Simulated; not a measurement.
# Co2O4, PBE +U: a self-consistent calculation at fixed positions

Program: an electronic-structure code (development build), plane waves with its own PAW datasets. The cell is a known structure type with other elements put in, at an estimated volume. It was generated, and needn't be a real material.

## Input

Lengths are in Å, energies in eV and positions fractional. Keys for the starting density, mixing and convergence are left out.

```yaml
crystal:
  lattice:
    - [4.43874214, 0.0, 0.0]
    - [0.0, 4.43874214, 0.0]
    - [0.0, 0.0, 2.91781459]
  atoms:
    - { symbol: Co, position: [0.0, 0.0, 0.0], spin: 5.0 }
    - { symbol: Co, position: [0.5, 0.5, 0.5], spin: 5.0 }
    - { symbol: O, position: [0.304, 0.304, 0.0] }
    - { symbol: O, position: [0.696, 0.696, 0.0] }
    - { symbol: O, position: [0.804, 0.196, 0.5] }
    - { symbol: O, position: [0.196, 0.804, 0.5] }
kpoints:
  mp_grid: { grid: [4, 4, 6], shift: [0.5, 0.5, 0.0] }
magnetization:
  spin_polarized: true
scf:
  occupations: { method: fermi_dirac }
hamiltonian:
  pseudopotentials: { kind: paw }
  xc: pbe
  hubbard:
    projectors: all-electron-ortho-atomic
    sites: [{ species: Co, l: d, u_eff: 4.04 }]
basis:
  ecutwfc: 420
```

## Result

- Free energy: -12511.8738 eV per cell, -2085.3123 eV per atom (its zero depends on the PAW datasets)
- Energy extrapolated to zero smearing: -12511.8353 eV per cell
- Valence electrons: 58
- k-points at the start of the run: 12
- Spin: collinear
- Total spin moment of the cell: about 2.0 μB

Electrons near each atom are the smooth valence density's integral over a sphere (radii in Å: Co 1.39, O 0.95). The spheres may overlap, only waves up to 11 Å⁻¹ are summed, and the values aren't ionic charges. The spin moments are the program's own, from other spheres that don't overlap.

| Atom | Electrons | Spin moment, μB |
|---|---|---|
| Co 1 | 17.73 | 0.29 |
| Co 2 | 17.73 | 0.29 |
| O 3 | 5.59 | 0.31 |
| O 4 | 5.59 | 0.31 |
| O 5 | 5.59 | 0.31 |
| O 6 | 5.59 | 0.31 |

Long-wave Fourier components of the smooth valence density, as the integral over the cell of the density times exp(-iG·r), in electrons:

| h k l | d, Å | Re | Im |
|---|---|---|---|
| 1 1 0 | 3.139 | 27.2 | 0.00 |
| 1 -1 0 | 3.139 | 27.2 | 0.00 |
| 0 1 1 | 2.438 | 17.1 | 0.00 |
| 0 1 -1 | 2.438 | 17.1 | 0.00 |
| 1 0 1 | 2.438 | 17.1 | 0.00 |
| 1 0 -1 | 2.438 | 17.1 | 0.00 |
| 0 2 0 | 2.219 | 10.2 | 0.00 |
| 2 0 0 | 2.219 | 10.2 | 0.00 |
| 1 1 1 | 2.137 | -11.5 | 0.00 |
| 1 1 -1 | 2.137 | -11.5 | 0.00 |
| 1 -1 1 | 2.137 | 11.5 | 0.00 |
| 1 -1 -1 | 2.137 | 11.5 | 0.00 |
| 1 2 0 | 1.985 | 7.00 | 0.00 |
| 1 -2 0 | 1.985 | -7.00 | 0.00 |

This state isn't known to be the ground state.
